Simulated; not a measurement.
# ZrCoIn5Si4Os4, PBE: a self-consistent calculation at fixed positions

Program: an electronic-structure code (development build), plane waves with its own PAW datasets. The cell is a stack of two films. It was generated, and needn't be a real material.

## Input

Lengths are in Å, energies in eV and positions fractional. Keys for the starting density, mixing and convergence are left out.

```yaml
crystal:
  lattice:
    - [4.637466, -0.002699, 0.007421]
    - [0.00407, -6.863675, 0.02468]
    - [0.014454, -0.031883, 8.927917]
  atoms:
    - { symbol: Zr, position: [0.373796, 0.773314, 0.133047] }
    - { symbol: Co, position: [0.348341, 0.276949, 0.138629] }
    - { symbol: In, position: [0.862242, 0.772316, 0.37794] }
    - { symbol: In, position: [0.86277, 0.083137, 0.129572] }
    - { symbol: In, position: [0.354727, 0.077471, 0.376217] }
    - { symbol: In, position: [0.868862, 0.460574, 0.123892] }
    - { symbol: In, position: [0.372477, 0.453499, 0.382113] }
    - { symbol: Si, position: [0.698535, 0.447275, 0.892133] }
    - { symbol: Si, position: [0.20321, 0.510014, 0.711068] }
    - { symbol: Si, position: [0.024456, 0.10073, 0.785297] }
    - { symbol: Si, position: [0.523841, 0.849586, 0.839896] }
    - { symbol: Os, position: [0.007145, 0.730973, 0.890148] }
    - { symbol: Os, position: [0.518824, 0.201119, 0.716498] }
    - { symbol: Os, position: [0.70946, 0.585499, 0.640884] }
    - { symbol: Os, position: [0.209194, 0.854131, 0.610525] }
kpoints:
  mp_grid: { grid: [4, 3, 2], shift: [0.5, 0.5, 0.5] }
magnetization:
  spin_polarized: false
scf:
  occupations: { method: fermi_dirac }
  lower_state_search: "off"
hamiltonian:
  pseudopotentials: { kind: paw }
  xc: pbe
basis:
  ecutwfc: 420
```

## Result

- Free energy: -85376.0000 eV per cell, -5691.7333 eV per atom (its zero depends on the PAW datasets)
- Energy extrapolated to zero smearing: -85375.8297 eV per cell
- Valence electrons: 174
- k-points at the start of the run: 12
- Spin: not polarised

Electrons near each atom are the smooth valence density's integral over a sphere (radii in Å: Zr 1.40, Co 1.39, In 1.40, Si 1.40, Os 1.40). The spheres may overlap, only waves up to 11 Å⁻¹ are summed, and the values aren't ionic charges.

| Atom | Electrons |
|---|---|
| Zr 1 | 9.99 |
| Co 2 | 16.68 |
| In 3 | 11.61 |
| In 4 | 11.62 |
| In 5 | 11.70 |
| In 6 | 11.94 |
| In 7 | 11.59 |
| Si 8 | 3.87 |
| Si 9 | 3.86 |
| Si 10 | 3.46 |
| Si 11 | 3.66 |
| Os 12 | 15.13 |
| Os 13 | 14.83 |
| Os 14 | 14.96 |
| Os 15 | 14.90 |

Long-wave Fourier components of the smooth valence density, as its integral over the cell times exp(-iG·r), in electrons:

| h k l | d, Å | Re | Im |
|---|---|---|---|
| 0 0 1 | 8.928 | 0.48 | -5.71 |
| 0 1 0 | 6.864 | -4.28 | 7.58 |
| 0 1 1 | 5.460 | -19.8 | -11.1 |
| 0 1 -1 | 5.423 | 13.6 | -9.65 |
| 1 0 0 | 4.637 | -7.90 | -9.90 |
| 0 0 2 | 4.464 | -15.9 | -26.1 |
| 1 0 1 | 4.121 | 4.22 | 8.38 |
| 1 0 -1 | 4.110 | 23.8 | 4.55 |
| 1 1 0 | 3.845 | -6.45 | 15.0 |
| 1 -1 0 | 3.841 | 9.44 | -42.8 |
| 0 1 2 | 3.754 | -17.8 | 17.7 |
| 0 1 -2 | 3.730 | 14.7 | 10.6 |
| 1 1 1 | 3.540 | 2.73 | 14.7 |
| 1 -1 -1 | 3.530 | -29.7 | 25.9 |

This state isn't known to be the ground state.
